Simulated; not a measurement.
# LaPd2Si2, ωPBEh: a self-consistent calculation at fixed positions

Program: an electronic-structure code (development build), plane waves with its own PAW datasets. The cell matches entry 1538949 of the Crystallography Open Database, at 0.977 times its volume per atom.

## Input

Lengths are in Å, energies in eV and positions fractional. Keys for the starting density, mixing and convergence are left out.

```yaml
crystal:
  lattice:
    - [-2.12606316, 2.12606316, 4.90294172]
    - [2.12606316, -2.12606316, 4.90294172]
    - [2.12606316, 2.12606316, -4.90294172]
  atoms:
    - { symbol: La, position: [0.0, 0.0, 0.0] }
    - { symbol: Pd, position: [0.75, 0.25, 0.5] }
    - { symbol: Pd, position: [0.25, 0.75, 0.5] }
    - { symbol: Si, position: [0.375, 0.375, 0.0] }
    - { symbol: Si, position: [0.625, 0.625, 0.0] }
kpoints:
  mp_grid: { grid: [3, 3, 4], shift: [0, 0, 0] }
magnetization:
  spin_polarized: false
scf:
  occupations: { method: fermi_dirac }
hamiltonian:
  pseudopotentials: { kind: paw }
  xc: wpbeh
basis:
  ecutwfc: 420
```

## Result

The hybrid ran on the mesh above. Its free energy and density were then corrected to a 5×5×6 mesh, by adding the change that a PBE run showed between the two meshes.

- Free energy: -21474.5051 eV per cell, -4294.9010 eV per atom (its zero depends on the PAW datasets)
- Valence electrons: 55
- k-points at the start of the run: 14
- Spin: not polarised

Electrons near each atom are the smooth valence density's integral over a sphere (radii in Å: La 1.40, Pd 1.40, Si 1.40). The spheres may overlap, only waves up to 11 Å⁻¹ are summed, and the values aren't ionic charges.

| Atom | Electrons |
|---|---|
| La 1 | 8.19 |
| Pd 2 | 17.62 |
| Pd 3 | 17.62 |
| Si 4 | 3.64 |
| Si 5 | 3.64 |

Long-wave Fourier components of the smooth valence density, as its integral over the cell times exp(-iG·r), in electrons:

| h k l | d, Å | Re | Im |
|---|---|---|---|
| 1 1 -1 | 4.903 | -23.1 | 0.00 |
| 0 1 0 | 3.901 | 3.07 | 0.00 |
| 0 1 -1 | 3.901 | 3.07 | 0.00 |
| 1 0 0 | 3.901 | 3.07 | 0.00 |
| 1 0 -1 | 3.901 | 3.07 | 0.00 |
| 0 0 1 | 3.007 | -17.4 | 0.00 |
| 1 -1 0 | 3.007 | -17.4 | 0.00 |
| 1 2 -2 | 2.591 | 3.80 | 0.00 |
| 1 2 -1 | 2.591 | 3.80 | 0.00 |
| 2 1 -2 | 2.591 | 3.80 | 0.00 |
| 2 1 -1 | 2.591 | 3.80 | 0.00 |
| 0 2 -1 | 2.563 | 23.1 | 0.00 |
| 1 1 0 | 2.563 | 23.1 | 0.00 |
| 1 1 -2 | 2.563 | 23.1 | 0.00 |

This state isn't known to be the ground state.
